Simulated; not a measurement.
# Pb3Yb, PBE: a self-consistent calculation at fixed positions

Program: an electronic-structure code (development build), plane waves with its own PAW datasets. The cell is strained, with displaced atoms. It was generated, and needn't be a real material.

## Input

Lengths are in Å, energies in eV and positions fractional. Keys for the starting density, mixing and convergence are left out.

```yaml
crystal:
  lattice:
    - [4.788584, 0.025724, 0.022975]
    - [0.025724, 4.86171, 0.00276]
    - [0.022975, 0.00276, 4.852116]
  atoms:
    - { symbol: Pb, position: [0.004154, 0.514751, 0.527025], spin: 0.0 }
    - { symbol: Pb, position: [0.479834, 0.984481, 0.436496], spin: 0.0 }
    - { symbol: Pb, position: [0.468439, 0.505578, 0.993232], spin: 0.0 }
    - { symbol: Yb, position: [0.035093, 0.966219, 0.016669], spin: 1.0 }
kpoints:
  mp_grid: { grid: [4, 4, 4], shift: [0.5, 0.0, 0.5] }
magnetization:
  spin_polarized: true
scf:
  occupations: { method: cold, width: 0.021 }
hamiltonian:
  pseudopotentials: { kind: paw }
  xc: pbe
basis:
  ecutwfc: 420
```

## Result

- Free energy: -49514.9357 eV per cell, -12378.7339 eV per atom (its zero depends on the PAW datasets)
- Energy extrapolated to zero smearing: -49514.9357 eV per cell
- Valence electrons: 66
- k-points at the start of the run: 32
- Spin: collinear, with every site's spin moment under 0.01 μB

Electrons near each atom are the smooth valence density's integral over a sphere (radii in Å: Pb 1.40, Yb 1.40). The spheres may overlap, only waves up to 11 Å⁻¹ are summed, and the values aren't ionic charges.

| Atom | Electrons |
|---|---|
| Pb 1 | 12.06 |
| Pb 2 | 12.09 |
| Pb 3 | 12.10 |
| Yb 4 | 22.08 |

Long-wave Fourier components of the smooth valence density, as its integral over the cell times exp(-iG·r), in electrons:

| h k l | d, Å | Re | Im |
|---|---|---|---|
| 0 1 0 | 4.862 | 9.06 | 6.69 |
| 0 0 1 | 4.852 | 10.4 | -4.03 |
| 1 0 0 | 4.788 | 9.29 | -8.15 |
| 0 1 1 | 3.436 | 9.73 | -4.43 |
| 0 1 -1 | 3.432 | 8.60 | 9.39 |
| 1 1 0 | 3.430 | 9.28 | 0.34 |
| 1 0 1 | 3.424 | 7.41 | -1.81 |
| 1 -1 0 | 3.393 | 7.24 | -6.28 |
| 1 0 -1 | 3.392 | 8.86 | -6.82 |
| 1 1 1 | 2.811 | 34.8 | 1.71 |
| 1 1 -1 | 2.791 | 36.2 | 1.50 |
| 1 -1 1 | 2.789 | 33.2 | -4.05 |
| 1 -1 -1 | 2.773 | 34.6 | -4.64 |
| 0 2 0 | 2.431 | 30.0 | 5.56 |

This state isn't known to be the ground state.
